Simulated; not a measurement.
# WHg, r2SCAN: a self-consistent calculation at fixed positions

Program: an electronic-structure code (development build), plane waves with its own PAW datasets. The cell is a known structure type with other elements put in, at an estimated volume. It was generated, and needn't be a real material.

## Input

Lengths are in Å, energies in eV and positions fractional. Keys for the starting density, mixing and convergence are left out.

```yaml
crystal:
  lattice:
    - [0.0, 2.80897828, 2.80897828]
    - [2.80897828, 0.0, 2.80897828]
    - [2.80897828, 2.80897828, 0.0]
  atoms:
    - { symbol: W, position: [0.0, 0.0, 0.0] }
    - { symbol: Hg, position: [0.5, 0.5, 0.5] }
kpoints:
  mp_grid: { grid: [6, 6, 6], shift: [0.0, 0.0, 0.0] }
magnetization:
  spin_polarized: false
scf:
  occupations: { method: fermi_dirac }
  lower_state_search: "off"
hamiltonian:
  pseudopotentials: { kind: paw }
  xc: r2scan
basis:
  ecutwfc: 500
```

## Result

- Free energy: -24221.0770 eV per cell, -12110.5385 eV per atom (its zero depends on the PAW datasets)
- Energy extrapolated to zero smearing: -24221.0400 eV per cell
- Valence electrons: 34
- k-points at the start of the run: 16
- Spin: not polarised

Electrons near each atom are the smooth valence density's integral over a sphere (radii in Å: W 1.40, Hg 1.40). The spheres may overlap, only waves up to 11 Å⁻¹ are summed, and the values aren't ionic charges.

| Atom | Electrons |
|---|---|
| W 1 | 11.99 |
| Hg 2 | 18.88 |

Long-wave Fourier components of the smooth valence density, as its integral over the cell times exp(-iG·r), in electrons:

| h k l | d, Å | Re | Im |
|---|---|---|---|
| 0 0 1 | 3.244 | -5.43 | 0.00 |
| 0 1 0 | 3.244 | -5.43 | 0.00 |
| 1 0 0 | 3.244 | -5.43 | 0.00 |
| 1 1 1 | 3.244 | -5.43 | 0.00 |
| 0 1 1 | 2.809 | 18.4 | 0.00 |
| 1 0 1 | 2.809 | 18.4 | 0.00 |
| 1 1 0 | 2.809 | 18.4 | 0.00 |
| 0 1 -1 | 1.986 | 11.5 | 0.00 |
| 1 0 -1 | 1.986 | 11.5 | 0.00 |
| 1 1 2 | 1.986 | 11.5 | 0.00 |
| 1 2 1 | 1.986 | 11.5 | 0.00 |
| 1 -1 0 | 1.986 | 11.5 | 0.00 |
| 2 1 1 | 1.986 | 11.5 | 0.00 |
| 0 1 2 | 1.694 | -2.93 | 0.00 |

This state isn't known to be the ground state.
